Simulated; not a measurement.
# Eu2As2Mn2F2Tm2Sb2, r2SCAN: a self-consistent calculation at fixed positions

Program: an electronic-structure code (development build), plane waves with its own PAW datasets. The cell is a stack of two films. It was generated, and needn't be a real material.

## Input

Lengths are in Å, energies in eV and positions fractional. Keys for the starting density, mixing and convergence are left out.

```yaml
crystal:
  lattice:
    - [4.37266, -0.058038, 0.065072]
    - [-0.058038, 4.222222, -0.04124]
    - [0.235544, -0.14928, 15.363459]
  atoms:
    - { symbol: Eu, position: [0.956049, 0.543999, 0.535119] }
    - { symbol: Eu, position: [0.443022, 0.994739, 0.142694] }
    - { symbol: As, position: [0.423892, 0.988723, 0.436572] }
    - { symbol: As, position: [0.869197, 0.430935, 0.233058] }
    - { symbol: Mn, position: [0.41602, 0.502616, 0.335448] }
    - { symbol: Mn, position: [0.988091, 0.963331, 0.339395] }
    - { symbol: F, position: [0.978942, 0.973257, 0.041013] }
    - { symbol: F, position: [0.438463, 0.467337, 0.049771] }
    - { symbol: Tm, position: [0.426686, 0.454927, 0.675734] }
    - { symbol: Tm, position: [0.916565, 0.91184, 0.896007] }
    - { symbol: Sb, position: [0.936024, 0.912192, 0.691049] }
    - { symbol: Sb, position: [0.46512, 0.44619, 0.887409] }
kpoints:
  mp_grid: { grid: [4, 4, 2], shift: [0.5, 0.5, 0.0] }
magnetization:
  spin_polarized: false
scf:
  occupations: { method: fermi_dirac }
hamiltonian:
  pseudopotentials: { kind: paw }
  xc: r2scan
basis:
  ecutwfc: 500
```

## Result

- Free energy: -75550.4243 eV per cell, -6295.8687 eV per atom (its zero depends on the PAW datasets)
- Energy extrapolated to zero smearing: -75549.8829 eV per cell
- Valence electrons: 184
- k-points at the start of the run: 16
- Spin: not polarised

Electrons near each atom are the smooth valence density's integral over a sphere (radii in Å: Eu 1.40, As 1.40, Mn 1.40, F 0.96, Tm 1.40, Sb 1.40). The spheres may overlap, only waves up to 11 Å⁻¹ are summed, and the values aren't ionic charges.

| Atom | Electrons |
|---|---|
| Eu 1 | 14.79 |
| Eu 2 | 14.51 |
| As 3 | 14.08 |
| As 4 | 14.06 |
| Mn 5 | 14.20 |
| Mn 6 | 14.19 |
| F 7 | 6.71 |
| F 8 | 6.69 |
| Tm 9 | 20.97 |
| Tm 10 | 20.88 |
| Sb 11 | 13.39 |
| Sb 12 | 13.23 |

Long-wave Fourier components of the smooth valence density, as its integral over the cell times exp(-iG·r), in electrons:

| h k l | d, Å | Re | Im |
|---|---|---|---|
| 0 0 1 | 15.356 | -6.28 | -1.68 |
| 0 0 2 | 7.678 | -10.0 | 11.2 |
| 0 0 3 | 5.119 | 19.6 | 10.7 |
| 1 0 0 | 4.370 | -1.13 | -1.45 |
| 1 0 1 | 4.237 | -3.76 | 12.9 |
| 0 1 0 | 4.221 | -1.91 | 9.08 |
| 1 0 -1 | 4.170 | 2.95 | 5.08 |
| 0 1 -1 | 4.089 | 22.5 | 8.00 |
| 0 1 1 | 4.050 | 8.31 | -10.2 |
| 1 0 2 | 3.848 | -0.58 | 5.92 |
| 0 0 4 | 3.839 | -31.5 | 22.0 |
| 1 0 -2 | 3.750 | 5.96 | -12.7 |
| 0 1 -2 | 3.728 | 20.9 | -9.37 |
| 0 1 2 | 3.669 | 4.15 | 24.0 |

This state isn't known to be the ground state.
